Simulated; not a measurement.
# Si4Ni4Ce2, PBE +U: a self-consistent calculation at fixed positions

Program: an electronic-structure code (development build), plane waves with its own PAW datasets. The cell matches entry 1540265 of the Crystallography Open Database, at 1.007 times its volume per atom.

## Input

Lengths are in Å, energies in eV and positions fractional. Keys for the starting density, mixing and convergence are left out.

```yaml
crystal:
  lattice:
    - [0.0, 4.04435628, 0.0]
    - [2.02217814, -2.02217814, 4.80110696]
    - [-4.04435628, 0.0, 9.60221392]
  atoms:
    - { symbol: Si, position: [0.1855, 0.371, 0.1855] }
    - { symbol: Si, position: [0.6855, 0.371, 0.6855] }
    - { symbol: Si, position: [0.3145, 0.629, 0.3145] }
    - { symbol: Si, position: [0.8145, 0.629, 0.8145] }
    - { symbol: Ni, position: [0.125, 0.25, 0.625], spin: 1.4 }
    - { symbol: Ni, position: [0.625, 0.25, 0.125], spin: 1.4 }
    - { symbol: Ni, position: [0.375, 0.75, 0.875], spin: 1.4 }
    - { symbol: Ni, position: [0.875, 0.75, 0.375], spin: 1.4 }
    - { symbol: Ce, position: [0.0, 0.0, 0.0], spin: 0.7 }
    - { symbol: Ce, position: [0.5, 0.0, 0.5], spin: 0.7 }
  symmetry: { detect: false, time_reversal: true }
kpoints:
  mp_grid: { grid: [5, 5, 3], shift: [0.0, 0.5, 0.5] }
magnetization:
  spin_polarized: true
scf:
  occupations: { method: fermi_dirac }
hamiltonian:
  pseudopotentials: { kind: paw }
  xc: pbe
  hubbard:
    projectors: atomic
    sites:
      - { species: Ce, l: f, u_eff: 3.51 }
      - { species: Ni, l: d, u_eff: 1.42 }
basis:
  ecutwfc: 420
```

## Result

- Free energy: -39057.4312 eV per cell, -3905.7431 eV per atom (its zero depends on the PAW datasets)
- Energy extrapolated to zero smearing: -39057.3169 eV per cell
- Valence electrons: 112
- k-points at the start of the run: 38
- Spin: collinear
- Total spin moment of the cell: about 2.0 μB

Electrons near each atom are the smooth valence density's integral over a sphere (radii in Å: Si 1.40, Ni 1.38, Ce 1.40). The spheres may overlap, only waves up to 11 Å⁻¹ are summed, and the values aren't ionic charges. The spin moments are the program's own, from other spheres that don't overlap.

| Atom | Electrons | Spin moment, μB |
|---|---|---|
| Si 1 | 3.65 | 0.00 |
| Si 2 | 3.65 | 0.00 |
| Si 3 | 3.65 | 0.00 |
| Si 4 | 3.65 | 0.00 |
| Ni 5 | 17.93 | 0.01 |
| Ni 6 | 17.93 | 0.00 |
| Ni 7 | 17.93 | 0.00 |
| Ni 8 | 17.93 | 0.01 |
| Ce 9 | 9.38 | 0.95 |
| Ce 10 | 9.37 | 0.95 |

Long-wave Fourier components of the smooth valence density, as its integral over the cell times exp(-iG·r), in electrons:

| h k l | d, Å | Re | Im |
|---|---|---|---|
| 0 1 2 | 4.801 | -48.5 | 0.00 |
| 0 0 2 | 3.727 | 7.62 | 0.00 |
| 0 1 0 | 3.727 | 7.62 | 0.00 |
| 1 0 1 | 3.727 | 7.62 | 0.00 |
| 1 -1 -1 | 3.727 | 7.62 | 0.00 |
| 1 0 -1 | 2.860 | -41.3 | 0.00 |
| 1 -1 1 | 2.860 | -41.3 | 0.00 |
| 0 1 4 | 2.510 | 8.02 | 0.00 |
| 0 2 2 | 2.510 | 8.02 | 0.00 |
| 1 1 3 | 2.510 | 8.02 | 0.00 |
| 1 -2 -3 | 2.510 | 8.02 | 0.00 |
| 1 0 3 | 2.457 | 54.7 | 0.00 |
| 1 1 1 | 2.457 | 54.7 | 0.00 |
| 1 -2 -1 | 2.457 | 54.7 | 0.00 |

This state isn't known to be the ground state. An open f shell has many self-consistent states, and a run often ends in a higher one.
